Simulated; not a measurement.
# Cr6Ga2, PBE: a self-consistent calculation at fixed positions

Program: an electronic-structure code (development build), plane waves with its own PAW datasets. The cell is strained, with displaced atoms. It was generated, and needn't be a real material.

## Input

Lengths are in Å, energies in eV and positions fractional. Keys for the starting density, mixing and convergence are left out.

```yaml
crystal:
  lattice:
    - [4.553252, 0.112366, 0.057509]
    - [0.112366, 4.638364, 0.0319]
    - [0.057509, 0.0319, 4.586496]
  atoms:
    - { symbol: Cr, position: [0.251222, 0.016884, 0.505935] }
    - { symbol: Cr, position: [0.527803, 0.744796, 0.971704] }
    - { symbol: Cr, position: [0.746067, 0.988978, 0.519376] }
    - { symbol: Cr, position: [0.518421, 0.239836, 0.994741] }
    - { symbol: Cr, position: [0.00931, 0.506545, 0.740239] }
    - { symbol: Cr, position: [0.003538, 0.470043, 0.222375] }
    - { symbol: Ga, position: [0.008122, 0.004354, 0.022588] }
    - { symbol: Ga, position: [0.505492, 0.523103, 0.495303] }
kpoints:
  mp_grid: { grid: [4, 4, 4], shift: [0.5, 0.5, 0.5] }
magnetization:
  spin_polarized: false
scf:
  occupations: { method: fermi_dirac }
  lower_state_search: "off"
hamiltonian:
  pseudopotentials: { kind: paw }
  xc: pbe
basis:
  ecutwfc: 420
```

## Result

- Free energy: -27832.3099 eV per cell, -3479.0387 eV per atom (its zero depends on the PAW datasets)
- Energy extrapolated to zero smearing: -27832.2167 eV per cell
- Valence electrons: 110
- k-points at the start of the run: 32
- Spin: not polarised

Electrons near each atom are the smooth valence density's integral over a sphere (radii in Å: Cr 1.40, Ga 1.40). The spheres may overlap, only waves up to 11 Å⁻¹ are summed, and the values aren't ionic charges.

| Atom | Electrons |
|---|---|
| Cr 1 | 13.90 |
| Cr 2 | 13.92 |
| Cr 3 | 13.93 |
| Cr 4 | 13.87 |
| Cr 5 | 13.92 |
| Cr 6 | 13.92 |
| Ga 7 | 12.80 |
| Ga 8 | 12.74 |

Long-wave Fourier components of the smooth valence density, as its integral over the cell times exp(-iG·r), in electrons:

| h k l | d, Å | Re | Im |
|---|---|---|---|
| 0 1 0 | 4.634 | 0.60 | -0.84 |
| 0 0 1 | 4.585 | 1.11 | 2.59 |
| 1 0 0 | 4.548 | -0.15 | 2.25 |
| 1 1 0 | 3.328 | -3.89 | -3.06 |
| 0 1 1 | 3.280 | -5.42 | -1.59 |
| 1 0 1 | 3.270 | 0.00 | -0.95 |
| 0 1 -1 | 3.238 | 2.12 | -1.93 |
| 1 0 -1 | 3.190 | 1.81 | 5.12 |
| 1 -1 0 | 3.170 | 1.09 | 3.03 |
| 1 1 1 | 2.729 | -1.84 | -1.21 |
| 1 1 -1 | 2.659 | 2.01 | 2.80 |
| 1 -1 1 | 2.618 | -2.29 | -2.39 |
| 1 -1 -1 | 2.597 | -1.65 | 0.42 |
| 0 2 0 | 2.317 | 29.7 | -2.48 |

This state isn't known to be the ground state.
